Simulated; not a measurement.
# Lu2Si2O7, PBE: a self-consistent calculation at fixed positions

Program: an electronic-structure code (development build), plane waves with its own PAW datasets. The cell is a slab in vacuum. It was generated, and needn't be a real material.

## Input

Lengths are in Å, energies in eV and positions fractional. Keys for the starting density, mixing and convergence are left out.

```yaml
crystal:
  lattice:
    - [7.926764, 0.0, 0.0]
    - [-0.720049, 5.559747, 0.0]
    - [0.0, 0.0, 20.60984302]
  atoms:
    - { symbol: Lu, position: [0.690062, 0.839847, 0.56126566] }
    - { symbol: Lu, position: [0.92391, 0.387694, 0.5055331] }
    - { symbol: Si, position: [0.472307, 0.317057, 0.51470101] }
    - { symbol: Si, position: [0.15165, 0.878603, 0.55388741] }
    - { symbol: O, position: [0.313847, 0.103896, 0.53263046] }
    - { symbol: O, position: [0.417762, 0.400131, 0.43873434] }
    - { symbol: O, position: [0.739596, 0.657885, 0.47308942] }
    - { symbol: O, position: [0.653537, 0.169607, 0.5170564] }
    - { symbol: O, position: [0.137648, 0.703157, 0.50570019] }
    - { symbol: O, position: [0.958594, 0.012889, 0.55258231] }
    - { symbol: O, position: [0.501183, 0.521072, 0.56009722] }
kpoints:
  mp_grid: { grid: [3, 3, 1], shift: [0.5, 0.5, 0.0] }
magnetization:
  spin_polarized: false
scf:
  occupations: { method: fermi_dirac }
hamiltonian:
  pseudopotentials: { kind: paw }
  xc: pbe
basis:
  ecutwfc: 420
```

## Result

- Free energy: -34712.0146 eV per cell, -3155.6377 eV per atom (its zero depends on the PAW datasets)
- Energy extrapolated to zero smearing: -34711.9198 eV per cell
- Valence electrons: 100
- k-points at the start of the run: 5
- Spin: not polarised

Electrons near each atom are the smooth valence density's integral over a sphere (radii in Å: Lu 1.40, Si 1.40, O 0.95). The spheres may overlap, only waves up to 11 Å⁻¹ are summed, and the values aren't ionic charges.

| Atom | Electrons |
|---|---|
| Lu 1 | 23.08 |
| Lu 2 | 22.67 |
| Si 3 | 7.12 |
| Si 4 | 6.36 |
| O 5 | 5.84 |
| O 6 | 5.52 |
| O 7 | 5.51 |
| O 8 | 5.78 |
| O 9 | 5.95 |
| O 10 | 5.71 |
| O 11 | 5.94 |

Long-wave Fourier components of the smooth valence density, as its integral over the cell times exp(-iG·r), in electrons:

| h k l | d, Å | Re | Im |
|---|---|---|---|
| 0 0 1 | 20.610 | -95.5 | 14.5 |
| 0 0 2 | 10.305 | 83.0 | -26.5 |
| 1 0 0 | 7.861 | 2.85 | 28.3 |
| 1 0 1 | 7.345 | -11.2 | -28.0 |
| 1 0 -1 | 7.345 | 3.30 | -25.8 |
| 0 0 3 | 6.870 | -65.1 | 34.1 |
| 1 0 2 | 6.250 | 20.0 | 24.8 |
| 1 0 -2 | 6.250 | -6.16 | 21.1 |
| 0 1 0 | 5.560 | -6.25 | 2.73 |
| 0 1 1 | 5.368 | 0.68 | 5.73 |
| 0 1 -1 | 5.368 | 12.8 | -8.89 |
| 1 0 3 | 5.173 | -27.7 | -19.5 |
| 1 0 -3 | 5.173 | 5.26 | -14.8 |
| 0 0 4 | 5.152 | 45.0 | -36.7 |

This state isn't known to be the ground state.
